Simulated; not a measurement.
# Ce2Rh4, HSE06: a self-consistent calculation at fixed positions

Program: an electronic-structure code (development build), plane waves with its own PAW datasets. The cell is a known structure type with other elements put in, at an estimated volume. It was generated, and needn't be a real material.

## Input

Lengths are in Å, energies in eV and positions fractional. Keys for the starting density, mixing and convergence are left out.

```yaml
crystal:
  lattice:
    - [0.0, 3.762895, 3.762895]
    - [3.762895, 0.0, 3.762895]
    - [3.762895, 3.762895, 0.0]
  atoms:
    - { symbol: Ce, position: [0.0, 0.0, 0.0] }
    - { symbol: Ce, position: [0.25, 0.25, 0.25] }
    - { symbol: Rh, position: [0.625, 0.625, 0.625] }
    - { symbol: Rh, position: [0.125, 0.625, 0.625] }
    - { symbol: Rh, position: [0.625, 0.625, 0.125] }
    - { symbol: Rh, position: [0.625, 0.125, 0.625] }
kpoints:
  mp_grid: { grid: [3, 3, 3], shift: [0, 0, 0] }
magnetization:
  spin_polarized: false
scf:
  occupations: { method: fermi_dirac }
hamiltonian:
  pseudopotentials: { kind: paw }
  xc: hse06
basis:
  ecutwfc: 420
```

## Result

The hybrid ran on the mesh above. Its free energy and density were then corrected to a 4×4×4 mesh, by adding the change that a PBE run showed between the two meshes.

- Free energy: -38780.3697 eV per cell, -6463.3949 eV per atom (its zero depends on the PAW datasets)
- Valence electrons: 92
- k-points at the start of the run: 4
- Spin: not polarised

Electrons near each atom are the smooth valence density's integral over a sphere (radii in Å: Ce 1.40, Rh 1.40). The spheres may overlap, only waves up to 11 Å⁻¹ are summed, and the values aren't ionic charges.

| Atom | Electrons |
|---|---|
| Ce 1 | 9.35 |
| Ce 2 | 9.35 |
| Rh 3 | 16.47 |
| Rh 4 | 16.47 |
| Rh 5 | 16.47 |
| Rh 6 | 16.47 |

Long-wave Fourier components of the smooth valence density, as its integral over the cell times exp(-iG·r), in electrons:

| h k l | d, Å | Re | Im |
|---|---|---|---|
| 0 0 1 | 4.345 | -11.9 | 11.9 |
| 0 1 0 | 4.345 | -11.9 | 11.9 |
| 1 0 0 | 4.345 | -11.9 | 11.9 |
| 1 1 1 | 4.345 | -11.9 | -11.9 |
| 1 1 2 | 2.661 | 6.84 | 0.00 |
| 1 -1 0 | 2.661 | 6.84 | 0.00 |
| 0 1 -1 | 2.661 | 6.84 | 0.00 |
| 1 0 -1 | 2.661 | 6.84 | 0.00 |
| 1 2 1 | 2.661 | 6.84 | 0.00 |
| 2 1 1 | 2.661 | 6.84 | 0.00 |
| 1 -1 1 | 2.269 | 13.6 | -13.6 |
| 1 -1 -1 | 2.269 | 13.6 | 13.6 |
| 0 1 2 | 2.269 | 13.6 | 13.6 |
| 0 2 1 | 2.269 | 13.6 | 13.6 |

This state isn't known to be the ground state.
